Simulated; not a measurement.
# Se8P2Cu6, PBE +U: a self-consistent calculation at fixed positions

Program: an electronic-structure code (development build), plane waves with its own PAW datasets. The cell is strained, with displaced atoms. It was generated, and needn't be a real material.

## Input

Lengths are in Å, energies in eV and positions fractional. Keys for the starting density, mixing and convergence are left out.

```yaml
crystal:
  lattice:
    - [8.037174, 0.088179, -0.213773]
    - [0.076372, 6.978747, -0.059155]
    - [-0.177388, -0.056676, 6.405869]
  atoms:
    - { symbol: Se, position: [0.501496, 0.693763, 0.65216] }
    - { symbol: Se, position: [0.009231, 0.318602, 0.149431] }
    - { symbol: P, position: [0.501155, 0.676468, 0.992402] }
    - { symbol: P, position: [0.990395, 0.316837, 0.500852] }
    - { symbol: Se, position: [0.492101, 0.359393, 0.125131] }
    - { symbol: Se, position: [0.997109, 0.63335, 0.625144] }
    - { symbol: Cu, position: [0.255242, 0.184018, 0.997377], spin: 1.0 }
    - { symbol: Cu, position: [0.249722, 0.822244, 0.498032], spin: 1.0 }
    - { symbol: Cu, position: [0.750291, 0.181341, 0.986581], spin: 1.0 }
    - { symbol: Cu, position: [0.756754, 0.818516, 0.477634], spin: 1.0 }
    - { symbol: Se, position: [0.233931, 0.164836, 0.630358] }
    - { symbol: Se, position: [0.264383, 0.837215, 0.112244] }
    - { symbol: Se, position: [0.756708, 0.16421, 0.614224] }
    - { symbol: Se, position: [0.742341, 0.833675, 0.112308] }
    - { symbol: Cu, position: [0.496023, 0.357613, 0.500776], spin: 1.0 }
    - { symbol: Cu, position: [0.997738, 0.639552, 0.004974], spin: 1.0 }
kpoints:
  mp_grid: { grid: [3, 3, 3], shift: [0.5, 0.0, 0.5] }
magnetization:
  spin_polarized: true
scf:
  occupations: { method: fermi_dirac }
  lower_state_search: "off"
hamiltonian:
  pseudopotentials: { kind: paw }
  xc: pbe
  hubbard:
    projectors: atomic
    sites: [{ species: Cu, l: d, u: 3.54, j: 0.51 }]
basis:
  ecutwfc: 420
```

## Result

- Free energy: -85015.5819 eV per cell, -5313.4739 eV per atom (its zero depends on the PAW datasets)
- Energy extrapolated to zero smearing: -85015.5745 eV per cell
- Valence electrons: 252
- k-points at the start of the run: 14
- Spin: collinear, with every site's spin moment under 0.01 μB

Electrons near each atom are the smooth valence density's integral over a sphere (radii in Å: Se 1.40, P 1.39, Cu 1.40). The spheres may overlap, only waves up to 11 Å⁻¹ are summed, and the values aren't ionic charges.

| Atom | Electrons |
|---|---|
| Se 1 | 15.21 |
| Se 2 | 15.15 |
| P 3 | 4.67 |
| P 4 | 4.63 |
| Se 5 | 15.08 |
| Se 6 | 15.08 |
| Cu 7 | 18.62 |
| Cu 8 | 18.47 |
| Cu 9 | 18.46 |
| Cu 10 | 18.52 |
| Se 11 | 15.08 |
| Se 12 | 15.04 |
| Se 13 | 15.06 |
| Se 14 | 15.08 |
| Cu 15 | 18.40 |
| Cu 16 | 18.44 |

Long-wave Fourier components of the smooth valence density, as the integral over the cell of the density times exp(-iG·r), in electrons:

| h k l | d, Å | Re | Im |
|---|---|---|---|
| 1 0 0 | 8.027 | 0.30 | -1.02 |
| 0 1 0 | 6.977 | 3.58 | -0.56 |
| 0 0 1 | 6.398 | 1.56 | 0.28 |
| 1 1 0 | 5.322 | -3.84 | 14.1 |
| 1 -1 0 | 5.211 | 0.90 | -13.5 |
| 1 0 -1 | 5.140 | 19.5 | -0.48 |
| 1 0 1 | 4.877 | 20.7 | -2.55 |
| 0 1 -1 | 4.755 | -1.21 | -24.9 |
| 0 1 1 | 4.677 | 0.02 | -23.1 |
| 1 1 -1 | 4.192 | -18.6 | -0.58 |
| 1 -1 -1 | 4.086 | -12.5 | 5.32 |
| 2 0 0 | 4.013 | -26.9 | 3.60 |
| 1 1 1 | 3.998 | -13.0 | 0.93 |
| 1 -1 1 | 3.996 | -12.5 | -4.74 |

This state isn't known to be the ground state.
